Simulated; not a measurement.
# LiBi3, PBE: a self-consistent calculation at fixed positions

Program: an electronic-structure code (development build), plane waves with its own PAW datasets. The cell is a known structure type with other elements put in, at an estimated volume. It was generated, and needn't be a real material.

## Input

Lengths are in Å, energies in eV and positions fractional. Keys for the starting density, mixing and convergence are left out.

```yaml
crystal:
  lattice:
    - [4.617678, 0.0, 0.0]
    - [0.0, 4.617678, 0.0]
    - [0.0, 0.0, 4.617678]
  atoms:
    - { symbol: Li, position: [0.0, 0.0, 0.0] }
    - { symbol: Bi, position: [0.0, 0.5, 0.5] }
    - { symbol: Bi, position: [0.5, 0.0, 0.5] }
    - { symbol: Bi, position: [0.5, 0.5, 0.0] }
kpoints:
  mp_grid: { grid: [4, 4, 4], shift: [0.5, 0.5, 0.5] }
magnetization:
  spin_polarized: false
scf:
  occupations: { method: fermi_dirac }
  lower_state_search: "off"
hamiltonian:
  pseudopotentials: { kind: paw }
  xc: pbe
basis:
  ecutwfc: 420
```

## Result

- Free energy: -37394.3058 eV per cell, -9348.5764 eV per atom (its zero depends on the PAW datasets)
- Energy extrapolated to zero smearing: -37394.2761 eV per cell
- Valence electrons: 48
- k-points at the start of the run: 4
- Spin: not polarised

Electrons near each atom are the smooth valence density's integral over a sphere (radii in Å: Li 1.40, Bi 1.40). The spheres may overlap, only waves up to 11 Å⁻¹ are summed, and the values aren't ionic charges.

| Atom | Electrons |
|---|---|
| Li 1 | 2.50 |
| Bi 2 | 12.88 |
| Bi 3 | 12.88 |
| Bi 4 | 12.88 |

Long-wave Fourier components of the smooth valence density, as its integral over the cell times exp(-iG·r), in electrons:

| h k l | d, Å | Re | Im |
|---|---|---|---|
| 0 0 1 | 4.618 | -8.88 | 0.00 |
| 0 1 0 | 4.618 | -8.88 | 0.00 |
| 1 0 0 | 4.618 | -8.88 | 0.00 |
| 0 1 1 | 3.265 | -6.74 | 0.00 |
| 0 1 -1 | 3.265 | -6.74 | 0.00 |
| 1 0 1 | 3.265 | -6.74 | 0.00 |
| 1 0 -1 | 3.265 | -6.74 | 0.00 |
| 1 1 0 | 3.265 | -6.74 | 0.00 |
| 1 -1 0 | 3.265 | -6.74 | 0.00 |
| 1 1 1 | 2.666 | 22.2 | 0.00 |
| 1 1 -1 | 2.666 | 22.2 | 0.00 |
| 1 -1 1 | 2.666 | 22.2 | 0.00 |
| 1 -1 -1 | 2.666 | 22.2 | 0.00 |
| 0 0 2 | 2.309 | 18.3 | 0.00 |

This state isn't known to be the ground state.
